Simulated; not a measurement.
# O6NiSr2Mo, a composed functional: a self-consistent calculation at fixed positions

Program: an electronic-structure code (development build), plane waves with its own PAW datasets. The cell is strained, with displaced atoms. It was generated, and needn't be a real material.

## Input

Lengths are in Å, energies in eV and positions fractional. Keys for the starting density, mixing and convergence are left out.

```yaml
crystal:
  lattice:
    - [-0.114049, 4.066673, 4.118106]
    - [3.883292, 0.090863, 3.913194]
    - [3.958678, 3.937148, 0.015477]
  atoms:
    - { symbol: O, position: [0.774911, 0.249419, 0.2042] }
    - { symbol: O, position: [0.287731, 0.705581, 0.284038] }
    - { symbol: O, position: [0.259625, 0.763967, 0.744091] }
    - { symbol: O, position: [0.798138, 0.197347, 0.734061] }
    - { symbol: O, position: [0.30017, 0.240216, 0.728575] }
    - { symbol: O, position: [0.758954, 0.75238, 0.273399] }
    - { symbol: Ni, position: [0.531514, 0.528707, 0.517111] }
    - { symbol: Sr, position: [0.27312, 0.227745, 0.260303] }
    - { symbol: Sr, position: [0.692749, 0.78514, 0.712551] }
    - { symbol: Mo, position: [0.013794, 0.936321, 0.054815] }
kpoints:
  mp_grid: { grid: [4, 4, 4], shift: [0.0, 0.0, 0.0] }
magnetization:
  spin_polarized: false
scf:
  occupations: { method: fermi_dirac }
  lower_state_search: "off"
hamiltonian:
  pseudopotentials: { kind: paw }
  xc: { exchange: r2scan, correlation: pbesol }
basis:
  ecutwfc: 500
```

## Result

- Free energy: -21373.4215 eV per cell, -2137.3421 eV per atom (its zero depends on the PAW datasets)
- Energy extrapolated to zero smearing: -21373.3536 eV per cell
- Valence electrons: 88
- k-points at the start of the run: 36
- Spin: not polarised

Electrons near each atom are the smooth valence density's integral over a sphere (radii in Å: O 0.95, Ni 1.38, Sr 1.40, Mo 1.40). The spheres may overlap, only waves up to 11 Å⁻¹ are summed, and the values aren't ionic charges.

| Atom | Electrons |
|---|---|
| O 1 | 5.71 |
| O 2 | 5.70 |
| O 3 | 5.78 |
| O 4 | 5.68 |
| O 5 | 5.64 |
| O 6 | 5.91 |
| Ni 7 | 18.41 |
| Sr 8 | 8.02 |
| Sr 9 | 8.15 |
| Mo 10 | 13.41 |

Long-wave Fourier components of the smooth valence density, as its integral over the cell times exp(-iG·r), in electrons:

| h k l | d, Å | Re | Im |
|---|---|---|---|
| 1 0 0 | 4.768 | -8.99 | 1.87 |
| 1 1 1 | 4.591 | -0.33 | 7.22 |
| 0 0 1 | 4.566 | -9.77 | -1.35 |
| 0 1 0 | 4.453 | -2.33 | 6.48 |
| 1 1 0 | 4.000 | 21.2 | -2.96 |
| 0 1 1 | 3.975 | 21.5 | -2.82 |
| 1 0 1 | 3.952 | 22.5 | -8.73 |
| 2 1 1 | 2.892 | 17.1 | -2.43 |
| 1 0 -1 | 2.888 | 20.6 | 2.89 |
| 1 -1 0 | 2.813 | 19.4 | 1.17 |
| 1 1 2 | 2.792 | 16.7 | -10.3 |
| 1 2 1 | 2.755 | 16.0 | -0.72 |
| 0 1 -1 | 2.737 | 17.5 | -2.24 |
| 2 1 0 | 2.480 | 0.20 | 7.74 |

This state isn't known to be the ground state.
